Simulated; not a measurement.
# CuO2Ca2Br2, r2SCAN: a self-consistent calculation at fixed positions

Program: an electronic-structure code (development build), plane waves with its own PAW datasets. The cell is strained, with displaced atoms. It was generated, and needn't be a real material.

## Input

Lengths are in Å, energies in eV and positions fractional. Keys for the starting density, mixing and convergence are left out.

```yaml
crystal:
  lattice:
    - [0.10131, 3.976851, 0.065974]
    - [3.813882, 0.10131, -0.058527]
    - [2.087971, 1.892116, -8.917377]
  atoms:
    - { symbol: Cu, position: [0.010185, 0.01629, 0.99052] }
    - { symbol: O, position: [0.492076, 0.015313, 0.994053] }
    - { symbol: O, position: [0.999427, 0.502943, 0.001988] }
    - { symbol: Ca, position: [0.410746, 0.416708, 0.189046] }
    - { symbol: Ca, position: [0.582601, 0.587688, 0.821875] }
    - { symbol: Br, position: [0.18299, 0.156057, 0.669787] }
    - { symbol: Br, position: [0.826542, 0.838768, 0.336139] }
kpoints:
  mp_grid: { grid: [5, 5, 2], shift: [0.0, 0.5, 0.5] }
magnetization:
  spin_polarized: false
scf:
  occupations: { method: fermi_dirac }
  lower_state_search: "off"
hamiltonian:
  pseudopotentials: { kind: paw }
  xc: r2scan
basis:
  ecutwfc: 500
```

## Result

- Free energy: -17007.0328 eV per cell, -2429.5761 eV per atom (its zero depends on the PAW datasets)
- Energy extrapolated to zero smearing: -17007.0184 eV per cell
- Valence electrons: 65
- k-points at the start of the run: 25
- Spin: not polarised

Electrons near each atom are the smooth valence density's integral over a sphere (radii in Å: Cu 1.40, O 0.95, Ca 1.40, Br 1.40). The spheres may overlap, only waves up to 11 Å⁻¹ are summed, and the values aren't ionic charges.

| Atom | Electrons |
|---|---|
| Cu 1 | 19.18 |
| O 2 | 5.69 |
| O 3 | 5.71 |
| Ca 4 | 8.37 |
| Ca 5 | 8.45 |
| Br 6 | 6.15 |
| Br 7 | 6.16 |

Long-wave Fourier components of the smooth valence density, as its integral over the cell times exp(-iG·r), in electrons:

| h k l | d, Å | Re | Im |
|---|---|---|---|
| 0 0 1 | 8.914 | 31.0 | 1.12 |
| 0 0 2 | 4.457 | 12.8 | 3.08 |
| 1 0 0 | 3.905 | 8.06 | -1.60 |
| 1 0 1 | 3.848 | 9.70 | -0.67 |
| 0 1 1 | 3.749 | 8.71 | -0.31 |
| 0 1 0 | 3.701 | 8.72 | -1.76 |
| 1 0 -1 | 3.355 | 9.41 | -1.66 |
| 0 1 2 | 3.253 | 10.6 | 0.29 |
| 1 0 2 | 3.251 | 10.6 | 0.45 |
| 0 1 -1 | 3.162 | 9.52 | -3.18 |
| 0 0 3 | 2.971 | 18.2 | 3.68 |
| 1 1 1 | 2.824 | 21.0 | -1.80 |
| 1 0 -2 | 2.699 | 25.8 | -1.37 |
| 1 1 0 | 2.693 | 7.69 | -1.97 |

This state isn't known to be the ground state.
